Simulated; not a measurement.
# CuZr7O16, PBE +U: a self-consistent calculation at fixed positions

Program: an electronic-structure code (development build), plane waves with its own PAW datasets. The cell is a crystal's, with a point defect. It was generated, and needn't be a real material.

## Input

Lengths are in Å, energies in eV and positions fractional. Keys for the starting density, mixing and convergence are left out.

```yaml
crystal:
  lattice:
    - [0.0, 5.11210508, 5.11210508]
    - [5.11210508, 0.0, 5.11210508]
    - [5.11210508, 5.11210508, 0.0]
  atoms:
    - { symbol: Cu, position: [0.0, 0.0, 0.0], spin: 2.0 }
    - { symbol: Zr, position: [0.0, 0.0, 0.5] }
    - { symbol: Zr, position: [0.0, 0.5, 0.0] }
    - { symbol: Zr, position: [0.0, 0.5, 0.5] }
    - { symbol: Zr, position: [0.5, 0.0, 0.0] }
    - { symbol: Zr, position: [0.5, 0.0, 0.5] }
    - { symbol: Zr, position: [0.5, 0.5, 0.0] }
    - { symbol: Zr, position: [0.5, 0.5, 0.5] }
    - { symbol: O, position: [0.125, 0.125, 0.125] }
    - { symbol: O, position: [0.125, 0.125, 0.625] }
    - { symbol: O, position: [0.125, 0.625, 0.125] }
    - { symbol: O, position: [0.125, 0.625, 0.625] }
    - { symbol: O, position: [0.625, 0.125, 0.125] }
    - { symbol: O, position: [0.625, 0.125, 0.625] }
    - { symbol: O, position: [0.625, 0.625, 0.125] }
    - { symbol: O, position: [0.625, 0.625, 0.625] }
    - { symbol: O, position: [0.375, 0.375, 0.375] }
    - { symbol: O, position: [0.375, 0.375, 0.875] }
    - { symbol: O, position: [0.375, 0.875, 0.375] }
    - { symbol: O, position: [0.375, 0.875, 0.875] }
    - { symbol: O, position: [0.875, 0.375, 0.375] }
    - { symbol: O, position: [0.875, 0.375, 0.875] }
    - { symbol: O, position: [0.875, 0.875, 0.375] }
    - { symbol: O, position: [0.875, 0.875, 0.875] }
kpoints:
  mp_grid: { grid: [3, 3, 3], shift: [0.0, 0.0, 0.0] }
magnetization:
  spin_polarized: true
scf:
  occupations: { method: fermi_dirac, width: 0.0191 }
hamiltonian:
  pseudopotentials: { kind: paw }
  xc: pbe
  hubbard:
    projectors: all-electron-ortho-atomic
    sites: [{ species: Cu, l: d, u_eff: 5.16 }]
basis:
  ecutwfc: 420
total_charge: -1
```

## Result

- Free energy: -45007.2344 eV per cell, -1875.3014 eV per atom (its zero depends on the PAW datasets)
- Energy extrapolated to zero smearing: -45007.2294 eV per cell
- Valence electrons: 200
- k-points at the start of the run: 14 (the crystal's symmetry wasn't imposed)
- Spin: collinear
- Total spin moment of the cell: about 2.0 μB

Electrons near each atom are the smooth valence density's integral over a sphere (radii in Å: Cu 1.40, Zr 1.40, O 0.95). The spheres may overlap, only waves up to 11 Å⁻¹ are summed, and the values aren't ionic charges. The spin moments are the program's own, from other spheres that don't overlap.

| Atom | Electrons | Spin moment, μB |
|---|---|---|
| Cu 1 | 18.37 | 0.66 |
| Zr 2 | 10.18 | 0.00 |
| Zr 3 | 10.18 | -0.01 |
| Zr 4 | 10.18 | -0.01 |
| Zr 5 | 10.18 | -0.01 |
| Zr 6 | 10.18 | -0.01 |
| Zr 7 | 10.18 | 0.00 |
| Zr 8 | 10.16 | 0.00 |
| O 9 | 5.72 | 0.14 |
| O 10 | 5.72 | 0.14 |
| O 11 | 5.72 | 0.14 |
| O 12 | 5.80 | 0.02 |
| O 13 | 5.72 | 0.14 |
| O 14 | 5.80 | 0.02 |
| O 15 | 5.80 | 0.02 |
| O 16 | 5.80 | 0.02 |
| O 17 | 5.80 | 0.02 |
| O 18 | 5.80 | 0.02 |
| O 19 | 5.80 | 0.02 |
| O 20 | 5.72 | 0.14 |
| O 21 | 5.80 | 0.02 |
| O 22 | 5.72 | 0.14 |
| O 23 | 5.72 | 0.14 |
| O 24 | 5.72 | 0.14 |

Eigenvalues of the Hubbard occupation matrices (spin up; spin down):

- Cu 1 3d: 0.99 0.99 0.99 1.00 1.00; 0.53 0.93 0.93 1.00 1.00

Long-wave Fourier components of the smooth valence density, as its integral over the cell times exp(-iG·r), in electrons:

| h k l | d, Å | Re | Im |
|---|---|---|---|
| 0 0 1 | 5.903 | 7.98 | 0.00 |
| 0 1 0 | 5.903 | 7.98 | 0.00 |
| 1 0 0 | 5.903 | 7.98 | 0.00 |
| 1 1 1 | 5.903 | 7.98 | 0.00 |
| 0 1 1 | 5.112 | 8.12 | 0.00 |
| 1 0 1 | 5.112 | 8.12 | 0.00 |
| 1 1 0 | 5.112 | 8.10 | 0.00 |
| 0 1 -1 | 3.615 | 8.48 | 0.00 |
| 1 0 -1 | 3.615 | 8.48 | 0.00 |
| 1 1 2 | 3.615 | 8.49 | 0.00 |
| 1 2 1 | 3.615 | 8.48 | 0.00 |
| 1 -1 0 | 3.615 | 8.49 | 0.00 |
| 2 1 1 | 3.615 | 8.48 | 0.00 |
| 0 1 2 | 3.083 | 8.62 | 0.00 |

This state isn't known to be the ground state.
